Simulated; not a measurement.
# Cs3MnS6, r2SCAN: a self-consistent calculation at fixed positions

Program: an electronic-structure code (development build), plane waves with its own PAW datasets. The cell is a known structure type with other elements put in, at an estimated volume. It was generated, and needn't be a real material.

## Input

Lengths are in Å, energies in eV and positions fractional. Keys for the starting density, mixing and convergence are left out.

```yaml
crystal:
  lattice:
    - [0.0, 5.06864849, 5.06864849]
    - [5.06864849, 0.0, 5.06864849]
    - [5.06864849, 5.06864849, 0.0]
  atoms:
    - { symbol: Cs, position: [0.75, 0.75, 0.75] }
    - { symbol: Cs, position: [0.25, 0.25, 0.25] }
    - { symbol: Cs, position: [0.0, 0.0, 0.0] }
    - { symbol: Mn, position: [0.5, 0.5, 0.5] }
    - { symbol: S, position: [0.3067, 0.6933, 0.6933] }
    - { symbol: S, position: [0.6933, 0.3067, 0.6933] }
    - { symbol: S, position: [0.6933, 0.3067, 0.3067] }
    - { symbol: S, position: [0.3067, 0.6933, 0.3067] }
    - { symbol: S, position: [0.6933, 0.6933, 0.3067] }
    - { symbol: S, position: [0.3067, 0.3067, 0.6933] }
kpoints:
  mp_grid: { grid: [3, 3, 3], shift: [0.0, 0.0, 0.0] }
magnetization:
  spin_polarized: false
scf:
  occupations: { method: fermi_dirac }
  lower_state_search: "off"
hamiltonian:
  pseudopotentials: { kind: paw }
  xc: r2scan
basis:
  ecutwfc: 500
```

## Result

- Free energy: -26394.9685 eV per cell, -2639.4968 eV per atom (its zero depends on the PAW datasets)
- Energy extrapolated to zero smearing: -26394.6731 eV per cell
- Valence electrons: 78
- k-points at the start of the run: 4
- Spin: not polarised

Electrons near each atom are the smooth valence density's integral over a sphere (radii in Å: Cs 1.40, Mn 1.40, S 1.32). The spheres may overlap, only waves up to 11 Å⁻¹ are summed, and the values aren't ionic charges.

| Atom | Electrons |
|---|---|
| Cs 1 | 6.70 |
| Cs 2 | 6.70 |
| Cs 3 | 6.78 |
| Mn 4 | 17.70 |
| S 5 | 5.54 |
| S 6 | 5.54 |
| S 7 | 5.54 |
| S 8 | 5.54 |
| S 9 | 5.54 |
| S 10 | 5.54 |

Long-wave Fourier components of the smooth valence density, as its integral over the cell times exp(-iG·r), in electrons:

| h k l | d, Å | Re | Im |
|---|---|---|---|
| 0 0 1 | 5.853 | -17.0 | 0.00 |
| 0 1 0 | 5.853 | -17.0 | 0.00 |
| 1 0 0 | 5.853 | -17.0 | 0.00 |
| 1 1 1 | 5.853 | -17.0 | 0.00 |
| 0 1 1 | 5.069 | 18.4 | 0.00 |
| 1 0 1 | 5.069 | 18.4 | 0.00 |
| 1 1 0 | 5.069 | 18.4 | 0.00 |
| 0 1 -1 | 3.584 | 20.1 | 0.00 |
| 1 0 -1 | 3.584 | 20.1 | 0.00 |
| 1 1 2 | 3.584 | 20.1 | 0.00 |
| 1 2 1 | 3.584 | 20.1 | 0.00 |
| 1 -1 0 | 3.584 | 20.1 | 0.00 |
| 2 1 1 | 3.584 | 20.1 | 0.00 |
| 0 1 2 | 3.057 | -6.50 | 0.00 |

This state isn't known to be the ground state.
